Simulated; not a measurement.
# Ga2Pb2P3, r2SCAN: a self-consistent calculation at fixed positions

Program: an electronic-structure code (development build), plane waves with its own PAW datasets. The cell is a crystal's, with a point defect. It was generated, and needn't be a real material.

## Input

Lengths are in Å, energies in eV and positions fractional. Keys for the starting density, mixing and convergence are left out.

```yaml
crystal:
  lattice:
    - [-0.079477, 6.075355, 0.079043]
    - [6.103127, -0.079477, -0.022317]
    - [3.032759, 2.923794, -5.608426]
  atoms:
    - { symbol: Ga, position: [0.52248, 0.520001, 0.984077] }
    - { symbol: Ga, position: [0.214157, 0.74141, 0.508531] }
    - { symbol: Pb, position: [0.9786, 0.003041, 0.009567] }
    - { symbol: Pb, position: [0.769822, 0.272041, 0.476821] }
    - { symbol: P, position: [0.392933, 0.428994, 0.723613] }
    - { symbol: P, position: [0.611128, 0.166494, 0.241909] }
    - { symbol: P, position: [0.853687, 0.81888, 0.749814] }
kpoints:
  mp_grid: { grid: [4, 4, 3], shift: [0.0, 0.5, 0.0] }
magnetization:
  spin_polarized: false
scf:
  occupations: { method: gaussian, width: 0.1027 }
  lower_state_search: "off"
hamiltonian:
  pseudopotentials: { kind: paw }
  xc: r2scan
basis:
  ecutwfc: 500
```

## Result

- Free energy: -33698.1118 eV per cell, -4814.0160 eV per atom (its zero depends on the PAW datasets)
- Energy extrapolated to zero smearing: -33698.1000 eV per cell
- Valence electrons: 69
- k-points at the start of the run: 24
- Spin: not polarised

Electrons near each atom are the smooth valence density's integral over a sphere (radii in Å: Ga 1.40, Pb 1.40, P 1.39). The spheres may overlap, only waves up to 11 Å⁻¹ are summed, and the values aren't ionic charges.

| Atom | Electrons |
|---|---|
| Ga 1 | 12.14 |
| Ga 2 | 11.82 |
| Pb 3 | 11.93 |
| Pb 4 | 12.03 |
| P 5 | 4.36 |
| P 6 | 4.47 |
| P 7 | 4.60 |

Long-wave Fourier components of the smooth valence density, as its integral over the cell times exp(-iG·r), in electrons:

| h k l | d, Å | Re | Im |
|---|---|---|---|
| 0 0 1 | 5.635 | -0.41 | 3.09 |
| 1 0 0 | 5.405 | 0.32 | 6.12 |
| 0 1 1 | 5.381 | -4.59 | -4.25 |
| 0 1 0 | 5.350 | -2.20 | 0.06 |
| 1 0 1 | 5.289 | 0.08 | 3.96 |
| 1 -1 0 | 4.361 | 3.18 | -1.68 |
| 1 1 1 | 4.249 | -2.40 | -3.32 |
| 1 -1 -1 | 3.489 | 36.4 | -5.41 |
| 1 1 0 | 3.415 | 35.3 | 5.22 |
| 1 -1 1 | 3.410 | 34.5 | 10.5 |
| 1 1 2 | 3.371 | 36.2 | -5.39 |
| 1 0 -1 | 3.233 | -6.68 | 4.10 |
| 0 1 2 | 3.209 | -0.36 | 0.74 |
| 0 1 -1 | 3.189 | 5.19 | 2.80 |

This state isn't known to be the ground state.
